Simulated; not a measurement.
# Ge2As2La, a composed functional: a self-consistent calculation at fixed positions

Program: an electronic-structure code (development build), plane waves with its own PAW datasets. The cell is a known structure type with other elements put in, then strained and with its atoms displaced. It was generated, and needn't be a real material.

## Input

Lengths are in Å, energies in eV and positions fractional. Keys for the starting density, mixing and convergence are left out.

```yaml
crystal:
  lattice:
    - [-0.001818, 4.654361, -0.007698]
    - [4.592046, -0.001818, 0.021653]
    - [2.269685, 2.335312, -5.381439]
  atoms:
    - { symbol: Ge, position: [0.362496, 0.360009, 0.268638] }
    - { symbol: Ge, position: [0.634429, 0.635551, 0.731497] }
    - { symbol: As, position: [0.748693, 0.243481, 0.499495] }
    - { symbol: As, position: [0.250804, 0.758964, 0.497585] }
    - { symbol: La, position: [0.989995, 0.997205, 0.006557] }
kpoints:
  mp_grid: { grid: [3, 3, 2], shift: [0, 0, 0] }
magnetization:
  spin_polarized: false
scf:
  occupations: { method: fermi_dirac, width: 0.0175 }
hamiltonian:
  pseudopotentials: { kind: paw }
  xc: { exchange: pbesol, correlation: pbesol, exx: { coeff: 0.443 } }
basis:
  ecutwfc: 420
```

## Result

The hybrid ran on the mesh above. Its free energy and density were then corrected to a 4×4×4 mesh, by adding the change that a PBEsol run showed between the two meshes.

- Free energy: -24437.3499 eV per cell, -4887.4700 eV per atom (its zero depends on the PAW datasets)
- Valence electrons: 69
- k-points at the start of the run: 10
- Spin: not polarised

Electrons near each atom are the smooth valence density's integral over a sphere (radii in Å: Ge 1.40, As 1.40, La 1.40). The spheres may overlap, only waves up to 11 Å⁻¹ are summed, and the values aren't ionic charges.

| Atom | Electrons |
|---|---|
| Ge 1 | 12.88 |
| Ge 2 | 12.86 |
| As 3 | 14.11 |
| As 4 | 14.10 |
| La 5 | 8.01 |

Long-wave Fourier components of the smooth valence density, as its integral over the cell times exp(-iG·r), in electrons:

| h k l | d, Å | Re | Im |
|---|---|---|---|
| 0 0 1 | 5.388 | -21.3 | -0.56 |
| 1 0 1 | 4.278 | -9.12 | -0.01 |
| 1 0 0 | 4.268 | -8.96 | 0.25 |
| 0 1 0 | 4.239 | -7.42 | -0.10 |
| 0 1 1 | 4.210 | -10.4 | -0.36 |
| 1 -1 0 | 3.270 | 3.50 | -0.08 |
| 1 1 1 | 3.268 | 3.48 | 0.58 |
| 1 0 2 | 2.848 | 18.8 | 0.06 |
| 0 1 -1 | 2.842 | 17.9 | 0.45 |
| 1 0 -1 | 2.839 | 19.1 | 0.52 |
| 0 1 2 | 2.816 | 19.1 | -0.02 |
| 1 -1 1 | 2.807 | 20.3 | 0.37 |
| 1 1 0 | 2.799 | 19.8 | 0.10 |
| 1 1 2 | 2.789 | 20.9 | 0.19 |

This state isn't known to be the ground state.
